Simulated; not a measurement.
# Te4Au2I2, r2SCAN: a self-consistent calculation at fixed positions

Program: an electronic-structure code (development build), plane waves with its own PAW datasets. The cell matches entry 1510184 of the Crystallography Open Database, at 1.035 times its volume per atom.

## Input

Lengths are in Å, energies in eV and positions fractional. Keys for the starting density, mixing and convergence are left out.

```yaml
crystal:
  lattice:
    - [4.102362, 0.0, 0.0]
    - [0.0, 12.722784, 0.0]
    - [0.0, 0.0, 4.795192]
  atoms:
    - { symbol: Te, position: [0.5, 0.08158, 0.19745] }
    - { symbol: Te, position: [0.5, 0.41842, 0.19745] }
    - { symbol: Te, position: [0.5, 0.91842, 0.80255] }
    - { symbol: Te, position: [0.5, 0.58158, 0.80255] }
    - { symbol: Au, position: [0.0, 0.0, 0.5] }
    - { symbol: Au, position: [0.0, 0.5, 0.5] }
    - { symbol: I, position: [0.0, 0.25, 0.73103] }
    - { symbol: I, position: [0.0, 0.75, 0.26897] }
kpoints:
  mp_grid: { grid: [5, 2, 4], shift: [0.5, 0.5, 0.0] }
magnetization:
  spin_polarized: false
scf:
  occupations: { method: fermi_dirac }
  lower_state_search: "off"
hamiltonian:
  pseudopotentials: { kind: paw }
  xc: r2scan
basis:
  ecutwfc: 500
```

## Result

- Free energy: -69363.3831 eV per cell, -8670.4229 eV per atom (its zero depends on the PAW datasets)
- Energy extrapolated to zero smearing: -69363.3698 eV per cell
- Valence electrons: 136
- k-points at the start of the run: 9
- Spin: not polarised

Electrons near each atom are the smooth valence density's integral over a sphere (radii in Å: Te 1.40, Au 1.40, I 1.40). The spheres may overlap, only waves up to 11 Å⁻¹ are summed, and the values aren't ionic charges.

| Atom | Electrons |
|---|---|
| Te 1 | 14.00 |
| Te 2 | 14.00 |
| Te 3 | 14.00 |
| Te 4 | 14.00 |
| Au 5 | 17.90 |
| Au 6 | 17.90 |
| I 7 | 15.06 |
| I 8 | 15.06 |

Long-wave Fourier components of the smooth valence density, as its integral over the cell times exp(-iG·r), in electrons:

| h k l | d, Å | Re | Im |
|---|---|---|---|
| 0 2 0 | 6.361 | 32.5 | 0.00 |
| 0 0 1 | 4.795 | -18.0 | 0.00 |
| 0 1 1 | 4.487 | 3.76 | 0.00 |
| 0 1 -1 | 4.487 | -3.76 | 0.00 |
| 1 0 0 | 4.102 | 7.88 | 0.00 |
| 0 2 1 | 3.829 | -17.5 | 0.00 |
| 0 2 -1 | 3.829 | -17.5 | 0.00 |
| 1 2 0 | 3.448 | -18.1 | 0.00 |
| 1 -2 0 | 3.448 | -18.1 | 0.00 |
| 0 4 0 | 3.181 | 28.0 | 0.00 |
| 0 3 1 | 3.177 | -58.1 | 0.00 |
| 0 3 -1 | 3.177 | 58.1 | 0.00 |
| 1 0 1 | 3.117 | -39.3 | 0.00 |
| 1 0 -1 | 3.117 | -39.3 | 0.00 |

This state isn't known to be the ground state.
